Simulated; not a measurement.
# Cd2Br6Cs2, PBE: a self-consistent calculation at fixed positions

Program: an electronic-structure code (development build), plane waves with its own PAW datasets. The cell matches entry 1534491 of the Crystallography Open Database, at 0.999 times its volume per atom.

## Input

Lengths are in Å, energies in eV and positions fractional. Keys for the starting density, mixing and convergence are left out.

```yaml
crystal:
  lattice:
    - [3.413637, 5.912589, 0.0]
    - [-3.413637, 5.912589, 0.0]
    - [0.0, 0.0, 5.867657]
  atoms:
    - { symbol: Cd, position: [0.0, 0.0, 0.0] }
    - { symbol: Cd, position: [0.0, 0.0, 0.5] }
    - { symbol: Br, position: [0.19, 0.62, 0.25] }
    - { symbol: Br, position: [0.38, 0.81, 0.75] }
    - { symbol: Br, position: [0.19, 0.19, 0.25] }
    - { symbol: Br, position: [0.81, 0.38, 0.75] }
    - { symbol: Br, position: [0.62, 0.19, 0.25] }
    - { symbol: Br, position: [0.81, 0.81, 0.75] }
    - { symbol: Cs, position: [0.6667, 0.6666, 0.25] }
    - { symbol: Cs, position: [0.3334, 0.3333, 0.75] }
kpoints:
  mp_grid: { grid: [3, 3, 3], shift: [0.0, 0.0, 0.5] }
magnetization:
  spin_polarized: false
scf:
  occupations: { method: gaussian, width: 0.2596 }
  lower_state_search: "off"
hamiltonian:
  pseudopotentials: { kind: paw }
  xc: pbe
basis:
  ecutwfc: 420
```

## Result

- Free energy: -44557.1118 eV per cell, -4455.7112 eV per atom (its zero depends on the PAW datasets)
- Energy extrapolated to zero smearing: -44557.1118 eV per cell
- Valence electrons: 100
- k-points at the start of the run: 8
- Spin: not polarised

Electrons near each atom are the smooth valence density's integral over a sphere (radii in Å: Cd 1.40, Br 1.40, Cs 1.40). The spheres may overlap, only waves up to 11 Å⁻¹ are summed, and the values aren't ionic charges.

| Atom | Electrons |
|---|---|
| Cd 1 | 18.82 |
| Cd 2 | 18.82 |
| Br 3 | 6.23 |
| Br 4 | 6.23 |
| Br 5 | 6.23 |
| Br 6 | 6.23 |
| Br 7 | 6.23 |
| Br 8 | 6.23 |
| Cs 9 | 6.76 |
| Cs 10 | 6.76 |

Long-wave Fourier components of the smooth valence density, as its integral over the cell times exp(-iG·r), in electrons:

| h k l | d, Å | Re | Im |
|---|---|---|---|
| 0 1 0 | 5.913 | 29.0 | 0.00 |
| 1 0 0 | 5.913 | 29.0 | 0.00 |
| 1 1 0 | 5.913 | 29.0 | 0.00 |
| 0 1 1 | 4.165 | -1.88 | 0.00 |
| 0 1 -1 | 4.165 | 1.88 | 0.00 |
| 1 0 1 | 4.165 | -1.88 | 0.00 |
| 1 0 -1 | 4.165 | 1.88 | 0.00 |
| 1 1 1 | 4.165 | 1.88 | 0.00 |
| 1 1 -1 | 4.165 | -1.88 | 0.00 |
| 1 -1 0 | 3.414 | 30.6 | 0.00 |
| 1 2 0 | 3.414 | 30.6 | 0.00 |
| 2 1 0 | 3.414 | 30.6 | 0.00 |
| 0 2 0 | 2.956 | 15.9 | 0.00 |
| 2 0 0 | 2.956 | 15.9 | 0.00 |

This state isn't known to be the ground state.
